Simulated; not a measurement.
# CrSmO3, PBE +U with spin-orbit coupling: a self-consistent calculation at fixed positions

Program: an electronic-structure code (development build), plane waves with its own PAW datasets. The cell is strained, with displaced atoms. It was generated, and needn't be a real material.

## Input

Lengths are in Å, energies in eV and positions fractional. Keys for the starting density, mixing and convergence are left out.

```yaml
crystal:
  lattice:
    - [3.950521, 0.010509, -0.018501]
    - [0.010509, 3.984696, -0.01326]
    - [-0.018501, -0.01326, 3.976814]
  atoms:
    - { symbol: Cr, position: [0.531102, 0.507334, 0.569954] }
    - { symbol: Sm, position: [0.97939, 0.003768, 0.957494] }
    - { symbol: O, position: [0.505627, 0.406098, 0.970862] }
    - { symbol: O, position: [0.055998, 0.554991, 0.516816] }
    - { symbol: O, position: [0.550623, 0.927061, 0.465375] }
kpoints:
  mp_grid: { grid: [5, 5, 5], shift: [0.0, 0.5, 0.5] }
magnetization:
  noncollinear: true
  spin_orbit: true
scf:
  occupations: { method: gaussian, width: 0.0137 }
hamiltonian:
  pseudopotentials: { kind: paw_fr }
  xc: pbe
  hubbard:
    projectors: all-electron-ortho-atomic
    sites: [{ species: Sm, l: f, u_eff: 7.36 }]
basis:
  ecutwfc: 420
```

## Result

- Free energy: -13330.9429 eV per cell, -2666.1886 eV per atom (its zero depends on the PAW datasets)
- Energy extrapolated to zero smearing: -13330.9424 eV per cell
- Valence electrons: 48
- k-points at the start of the run: 63
- Spin: spinor wavefunctions, with every site's spin moment under 0.01 μB

Electrons near each atom are the smooth valence density's integral over a sphere (radii in Å: Cr 1.40, Sm 1.40, O 0.95). The spheres may overlap, only waves up to 11 Å⁻¹ are summed, and the values aren't ionic charges.

| Atom | Electrons |
|---|---|
| Cr 1 | 15.10 |
| Sm 2 | 13.78 |
| O 3 | 5.77 |
| O 4 | 5.66 |
| O 5 | 5.70 |

Eigenvalues of the Hubbard occupation matrices (spin and orbital together):

- Sm 2 4f: 0.00 0.00 0.00 0.00 0.00 0.00 0.01 0.01 0.95 0.95 0.98 0.98 0.99 0.99

Long-wave Fourier components of the smooth valence density, as the integral over the cell of the density times exp(-iG·r), in electrons:

| h k l | d, Å | Re | Im |
|---|---|---|---|
| 0 1 0 | 3.985 | -4.26 | 1.42 |
| 0 0 1 | 3.977 | -4.31 | 7.89 |
| 1 0 0 | 3.950 | -4.78 | 3.51 |
| 0 1 -1 | 2.824 | 12.3 | -2.72 |
| 1 0 -1 | 2.816 | 12.2 | 0.84 |
| 1 1 0 | 2.813 | 13.0 | 3.19 |
| 0 1 1 | 2.805 | 13.3 | -9.78 |
| 1 -1 0 | 2.798 | 13.0 | 0.51 |
| 1 0 1 | 2.790 | 10.8 | -1.23 |
| 1 1 -1 | 2.309 | 8.97 | -3.56 |
| 1 -1 -1 | 2.290 | 7.19 | -8.20 |
| 1 -1 1 | 2.286 | 9.44 | 3.03 |
| 1 1 1 | 2.284 | 8.65 | 8.24 |
| 0 2 0 | 1.992 | 16.9 | 2.44 |

A later search on this cell and these settings reached a state 944 meV per atom lower, so the state above isn't the ground state. An open f shell has many self-consistent states, and a run often ends in a higher one.
